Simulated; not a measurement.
# O2Pa2Br6, PBE: a self-consistent calculation at fixed positions

Program: an electronic-structure code (development build), plane waves with its own PAW datasets. The cell is strained, with displaced atoms. It was generated, and needn't be a real material.

## Input

Lengths are in Å, energies in eV and positions fractional. Keys for the starting density, mixing and convergence are left out.

```yaml
crystal:
  lattice:
    - [-0.041147, 3.90889, 0.130895]
    - [8.528945, -2.044324, -0.065223]
    - [3.770505, -0.328901, -8.457679]
  atoms:
    - { symbol: O, position: [0.705243, 0.45027, 0.578095] }
    - { symbol: O, position: [0.275699, 0.544743, 0.414849] }
    - { symbol: Pa, position: [0.190744, 0.373544, 0.689446] }
    - { symbol: Pa, position: [0.801016, 0.591208, 0.322809] }
    - { symbol: Br, position: [0.325419, 0.656573, 0.764964] }
    - { symbol: Br, position: [0.657647, 0.335138, 0.254245] }
    - { symbol: Br, position: [0.591854, 0.232292, 0.93703] }
    - { symbol: Br, position: [0.393023, 0.762851, 0.066489] }
    - { symbol: Br, position: [0.049714, 0.102735, 0.643935] }
    - { symbol: Br, position: [0.953795, 0.891567, 0.360406] }
kpoints:
  mp_grid: { grid: [5, 3, 2], shift: [0.5, 0.5, 0.5] }
magnetization:
  spin_polarized: false
scf:
  occupations: { method: fermi_dirac }
  lower_state_search: "off"
hamiltonian:
  pseudopotentials: { kind: paw }
  xc: pbe
basis:
  ecutwfc: 420
```

## Result

- Free energy: -45144.1925 eV per cell, -4514.4193 eV per atom (its zero depends on the PAW datasets)
- Energy extrapolated to zero smearing: -45144.1915 eV per cell
- Valence electrons: 80
- k-points at the start of the run: 15
- Spin: not polarised

Electrons near each atom are the smooth valence density's integral over a sphere (radii in Å: O 0.95, Pa 1.40, Br 1.40). The spheres may overlap, only waves up to 11 Å⁻¹ are summed, and the values aren't ionic charges.

| Atom | Electrons |
|---|---|
| O 1 | 5.83 |
| O 2 | 5.85 |
| Pa 3 | 9.88 |
| Pa 4 | 10.04 |
| Br 5 | 6.05 |
| Br 6 | 6.20 |
| Br 7 | 6.12 |
| Br 8 | 6.10 |
| Br 9 | 6.18 |
| Br 10 | 6.08 |

Long-wave Fourier components of the smooth valence density, as its integral over the cell times exp(-iG·r), in electrons:

| h k l | d, Å | Re | Im |
|---|---|---|---|
| 0 0 1 | 8.443 | -15.1 | 0.02 |
| 0 1 0 | 7.771 | -23.3 | -1.84 |
| 0 1 1 | 7.416 | 25.2 | 2.11 |
| 0 1 -1 | 4.823 | -1.47 | -0.28 |
| 0 1 2 | 4.571 | -2.40 | -0.83 |
| 0 2 1 | 4.246 | -18.2 | -3.40 |
| 0 0 2 | 4.222 | -9.16 | 2.06 |
| 0 2 0 | 3.885 | 1.40 | 0.56 |
| 1 0 0 | 3.792 | -0.67 | -0.63 |
| 1 -1 0 | 3.777 | 2.06 | -0.91 |
| 0 2 2 | 3.708 | 8.23 | 1.53 |
| 1 -1 -1 | 3.680 | 2.29 | -0.18 |
| 1 0 1 | 3.503 | 2.15 | -0.64 |
| 1 0 -1 | 3.416 | -20.7 | -1.43 |

This state isn't known to be the ground state.
